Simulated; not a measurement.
# Mn2Cl6Cs2, a composed functional: a self-consistent calculation at fixed positions

Program: an electronic-structure code (development build), plane waves with its own PAW datasets. The cell is a known structure type with other elements put in, at an estimated volume. It was generated, and needn't be a real material.

## Input

Lengths are in Å, energies in eV and positions fractional. Keys for the starting density, mixing and convergence are left out.

```yaml
crystal:
  lattice:
    - [3.676116, 6.367218, 0.0]
    - [-3.676116, 6.367218, 0.0]
    - [0.0, 0.0, 6.291572]
  atoms:
    - { symbol: Mn, position: [0.0, 0.0, 0.0] }
    - { symbol: Mn, position: [0.0, 0.0, 0.5] }
    - { symbol: Cl, position: [0.153, 0.153, 0.25] }
    - { symbol: Cl, position: [0.847, 0.306, 0.75] }
    - { symbol: Cl, position: [0.694, 0.153, 0.25] }
    - { symbol: Cl, position: [0.847, 0.847, 0.75] }
    - { symbol: Cl, position: [0.153, 0.694, 0.25] }
    - { symbol: Cl, position: [0.306, 0.847, 0.75] }
    - { symbol: Cs, position: [0.3333, 0.3334, 0.75] }
    - { symbol: Cs, position: [0.6666, 0.6667, 0.25] }
kpoints:
  mp_grid: { grid: [2, 2, 2], shift: [0, 0, 0] }
magnetization:
  spin_polarized: false
scf:
  occupations: { method: cold, width: 0.1014 }
hamiltonian:
  pseudopotentials: { kind: paw }
  xc:
    exchange: hjs_pbesol
    correlation: pbesol
    exx: { coeff: 0.233, omega: 0.19 }
basis:
  ecutwfc: 420
```

## Result

The hybrid ran on the mesh above. Its free energy and density were then corrected to a 3×3×3 mesh, by adding the change that a PBEsol run showed between the two meshes.

- Free energy: -25384.2820 eV per cell, -2538.4282 eV per atom (its zero depends on the PAW datasets)
- Valence electrons: 90
- k-points at the start of the run: 6
- Spin: not polarised

Electrons near each atom are the smooth valence density's integral over a sphere (radii in Å: Mn 1.40, Cl 1.28, Cs 1.40). The spheres may overlap, only waves up to 11 Å⁻¹ are summed, and the values aren't ionic charges.

| Atom | Electrons |
|---|---|
| Mn 1 | 14.11 |
| Mn 2 | 14.11 |
| Cl 3 | 6.21 |
| Cl 4 | 6.21 |
| Cl 5 | 6.21 |
| Cl 6 | 6.21 |
| Cl 7 | 6.21 |
| Cl 8 | 6.21 |
| Cs 9 | 6.66 |
| Cs 10 | 6.66 |

Long-wave Fourier components of the smooth valence density, as the integral over the cell of the density times exp(-iG·r), in electrons:

| h k l | d, Å | Re | Im |
|---|---|---|---|
| 0 1 0 | 6.367 | 30.1 | 0.00 |
| 1 0 0 | 6.367 | 30.1 | 0.00 |
| 1 1 0 | 6.367 | 30.0 | 0.00 |
| 0 1 1 | 4.475 | 1.81 | 0.00 |
| 0 1 -1 | 4.475 | -1.81 | 0.00 |
| 1 0 1 | 4.475 | 1.81 | 0.00 |
| 1 0 -1 | 4.475 | -1.81 | 0.00 |
| 1 1 1 | 4.475 | -1.81 | 0.00 |
| 1 1 -1 | 4.475 | 1.81 | 0.00 |
| 1 -1 0 | 3.676 | 22.8 | 0.01 |
| 1 2 0 | 3.676 | 22.8 | 0.00 |
| 2 1 0 | 3.676 | 22.8 | 0.00 |
| 0 2 0 | 3.184 | 6.91 | 0.00 |
| 2 0 0 | 3.184 | 6.91 | 0.00 |

This state isn't known to be the ground state. Spin polarisation was switched off, and a magnetic state may lie much lower.
